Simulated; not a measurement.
# NiI2, PBE: a self-consistent calculation at fixed positions

Program: an electronic-structure code (development build), plane waves with its own PAW datasets. The cell is a known structure type with other elements put in, at an estimated volume. It was generated, and needn't be a real material.

## Input

Lengths are in Å, energies in eV and positions fractional. Keys for the starting density, mixing and convergence are left out.

```yaml
crystal:
  lattice:
    - [2.040342, 3.533974, 0.0]
    - [-2.040342, 3.533974, 0.0]
    - [0.0, 0.0, 6.817976]
  atoms:
    - { symbol: Ni, position: [0.0, 0.0, 0.0] }
    - { symbol: I, position: [0.33333, 0.33334, 0.25] }
    - { symbol: I, position: [0.66667, 0.66666, 0.75] }
kpoints:
  mp_grid: { grid: [5, 5, 3], shift: [0.0, 0.0, 0.0] }
magnetization:
  spin_polarized: false
scf:
  occupations: { method: fermi_dirac }
  lower_state_search: "off"
hamiltonian:
  pseudopotentials: { kind: paw }
  xc: pbe
basis:
  ecutwfc: 420
```

## Result

- Free energy: -20865.2492 eV per cell, -6955.0831 eV per atom (its zero depends on the PAW datasets)
- Energy extrapolated to zero smearing: -20865.1569 eV per cell
- Valence electrons: 52
- k-points at the start of the run: 12
- Spin: not polarised

Electrons near each atom are the smooth valence density's integral over a sphere (radii in Å: Ni 1.38, I 1.40). The spheres may overlap, only waves up to 11 Å⁻¹ are summed, and the values aren't ionic charges.

| Atom | Electrons |
|---|---|
| Ni 1 | 17.03 |
| I 2 | 14.98 |
| I 3 | 14.98 |

Long-wave Fourier components of the smooth valence density, as the integral over the cell of the density times exp(-iG·r), in electrons:

| h k l | d, Å | Re | Im |
|---|---|---|---|
| 0 0 1 | 6.818 | 16.9 | 0.00 |
| 1 0 0 | 3.534 | 3.06 | 0.00 |
| 0 1 0 | 3.534 | 3.06 | 0.00 |
| 1 1 0 | 3.534 | 3.06 | 0.00 |
| 0 0 2 | 3.409 | -7.99 | 0.00 |
| 1 0 1 | 3.138 | -4.32 | 0.00 |
| 1 0 -1 | 3.138 | 31.9 | 0.00 |
| 0 1 1 | 3.138 | -4.32 | 0.00 |
| 0 1 -1 | 3.138 | 31.9 | 0.00 |
| 1 1 1 | 3.138 | 31.9 | 0.00 |
| 1 1 -1 | 3.138 | -4.32 | 0.00 |
| 1 0 2 | 2.454 | 20.4 | 0.00 |
| 1 0 -2 | 2.454 | 20.4 | 0.00 |
| 0 1 2 | 2.454 | 20.4 | 0.00 |

This state isn't known to be the ground state. Spin polarisation was switched off, and a magnetic state may lie much lower.
